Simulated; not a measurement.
# V2P2Na2O10, a composed functional: a self-consistent calculation at fixed positions

Program: an electronic-structure code (development build), plane waves with its own PAW datasets. The cell matches entry 1001468 of the Crystallography Open Database, at 1.015 times its volume per atom.

## Input

Lengths are in Å, energies in eV and positions fractional. Keys for the starting density, mixing and convergence are left out.

```yaml
crystal:
  lattice:
    - [6.562423, 0.0, 0.0]
    - [0.0, 8.506849, 0.0]
    - [-3.052166, 0.0, 6.475328]
  atoms:
    - { symbol: V, position: [0.7464, 0.2617, 0.0285] }
    - { symbol: V, position: [0.2536, 0.7617, 0.9715] }
    - { symbol: P, position: [0.2495, 0.4344, 0.2487] }
    - { symbol: P, position: [0.7505, 0.9344, 0.7513] }
    - { symbol: Na, position: [0.2473, 0.4129, 0.7167] }
    - { symbol: Na, position: [0.7527, 0.9129, 0.2833] }
    - { symbol: O, position: [0.7486, 0.1793, 0.7472] }
    - { symbol: O, position: [0.2514, 0.6793, 0.2528] }
    - { symbol: O, position: [0.8479, 0.0392, 0.1301] }
    - { symbol: O, position: [0.1521, 0.5392, 0.8699] }
    - { symbol: O, position: [0.0612, 0.3282, 0.0919] }
    - { symbol: O, position: [0.9388, 0.8282, 0.9081] }
    - { symbol: O, position: [0.6439, 0.463, 0.8664] }
    - { symbol: O, position: [0.3561, 0.963, 0.1336] }
    - { symbol: O, position: [0.4282, 0.1793, 0.8994] }
    - { symbol: O, position: [0.5718, 0.6793, 0.1006] }
kpoints:
  mp_grid: { grid: [3, 2, 3], shift: [0.5, 0.0, 0.5] }
magnetization:
  spin_polarized: false
scf:
  occupations: { method: gaussian, width: 0.1959 }
  lower_state_search: "off"
hamiltonian:
  pseudopotentials: { kind: paw }
  xc: { exchange: r2scan, correlation: pbe }
basis:
  ecutwfc: 500
```

## Result

- Free energy: -15996.2062 eV per cell, -999.7629 eV per atom (its zero depends on the PAW datasets)
- Energy extrapolated to zero smearing: -15996.0943 eV per cell
- Valence electrons: 114
- k-points at the start of the run: 10
- Spin: not polarised

Electrons near each atom are the smooth valence density's integral over a sphere (radii in Å: V 1.40, P 1.39, Na 1.40, O 0.95). The spheres may overlap, only waves up to 11 Å⁻¹ are summed, and the values aren't ionic charges.

| Atom | Electrons |
|---|---|
| V 1 | 12.16 |
| V 2 | 12.16 |
| P 3 | 5.13 |
| P 4 | 5.13 |
| Na 5 | 8.76 |
| Na 6 | 8.76 |
| O 7 | 5.44 |
| O 8 | 5.44 |
| O 9 | 5.54 |
| O 10 | 5.54 |
| O 11 | 5.81 |
| O 12 | 5.81 |
| O 13 | 5.39 |
| O 14 | 5.39 |
| O 15 | 5.39 |
| O 16 | 5.39 |

Long-wave Fourier components of the smooth valence density, as the integral over the cell of the density times exp(-iG·r), in electrons:

| h k l | d, Å | Re | Im |
|---|---|---|---|
| 0 0 1 | 6.475 | 53.3 | 0.00 |
| 1 0 0 | 5.936 | -0.85 | 0.00 |
| 1 0 -1 | 5.769 | -1.79 | 0.00 |
| 0 1 1 | 5.152 | 12.5 | -12.8 |
| 0 1 -1 | 5.152 | -12.5 | 12.8 |
| 1 1 0 | 4.868 | 16.2 | 22.1 |
| 1 -1 0 | 4.868 | -16.2 | 22.1 |
| 1 1 -1 | 4.775 | 30.1 | -3.98 |
| 1 -1 -1 | 4.775 | -30.1 | -3.98 |
| 0 2 0 | 4.253 | -9.09 | 11.6 |
| 1 0 1 | 3.666 | 3.49 | 0.00 |
| 0 2 1 | 3.555 | -16.3 | 0.43 |
| 0 2 -1 | 3.555 | -16.3 | 0.43 |
| 1 0 -2 | 3.549 | -1.67 | 0.00 |

This state isn't known to be the ground state.
